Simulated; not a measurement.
# Ni, revPBE: a self-consistent calculation at fixed positions

Program: an electronic-structure code (development build), plane waves with its own PAW datasets. The system is an isolated atom, molecule or cluster in a periodic box.

## Input

Lengths are in Å, energies in eV and positions fractional. Keys for the starting density, mixing and convergence are left out.

```yaml
crystal:
  lattice:
    - [8.856722, 0.0, 0.0]
    - [0.0, 9.787237, 0.0]
    - [0.0, 0.0, 8.763417]
  atoms:
    - { symbol: Ni, position: [0.656614, 0.159606, 0.30346] }
kpoints:
  mp_grid: { grid: [1, 1, 1], shift: [0.0, 0.0, 0.0] }
magnetization:
  spin_polarized: false
scf:
  occupations: { method: fermi_dirac }
  lower_state_search: "off"
hamiltonian:
  pseudopotentials: { kind: paw }
  xc: revpbe
basis:
  ecutwfc: 420
```

## Result

- Free energy: -5838.6791 eV per cell, -5838.6791 eV per atom (its zero depends on the PAW datasets)
- Energy extrapolated to zero smearing: -5838.4453 eV per cell
- Valence electrons: 18
- k-points at the start of the run: 1
- Spin: not polarised

Electrons near each atom are the smooth valence density's integral over a sphere (radii in Å: Ni 1.38). The spheres may overlap, only waves up to 11 Å⁻¹ are summed, and the values aren't ionic charges.

| Atom | Electrons |
|---|---|
| Ni 1 | 16.82 |

Long-wave Fourier components of the smooth valence density, as its integral over the cell times exp(-iG·r), in electrons:

| h k l | d, Å | Re | Im |
|---|---|---|---|
| 0 1 0 | 9.787 | 9.36 | -14.7 |
| 1 0 0 | 8.857 | -9.56 | 14.4 |
| 0 0 1 | 8.763 | -5.69 | -16.3 |
| 1 1 0 | 6.567 | 6.77 | 15.3 |
| 1 -1 0 | 6.567 | -16.8 | -0.32 |
| 0 1 1 | 6.529 | -16.3 | -3.85 |
| 0 1 -1 | 6.529 | 10.4 | 13.2 |
| 1 0 1 | 6.229 | 16.1 | 4.13 |
| 1 0 -1 | 6.229 | -10.0 | -13.3 |
| 1 1 1 | 5.255 | 11.8 | -11.0 |
| 1 1 -1 | 5.255 | -16.1 | 1.29 |
| 1 -1 1 | 5.255 | 5.04 | 15.4 |
| 1 -1 -1 | 5.255 | 5.61 | -15.2 |
| 0 2 0 | 4.894 | -6.71 | -14.5 |

This state isn't known to be the ground state.
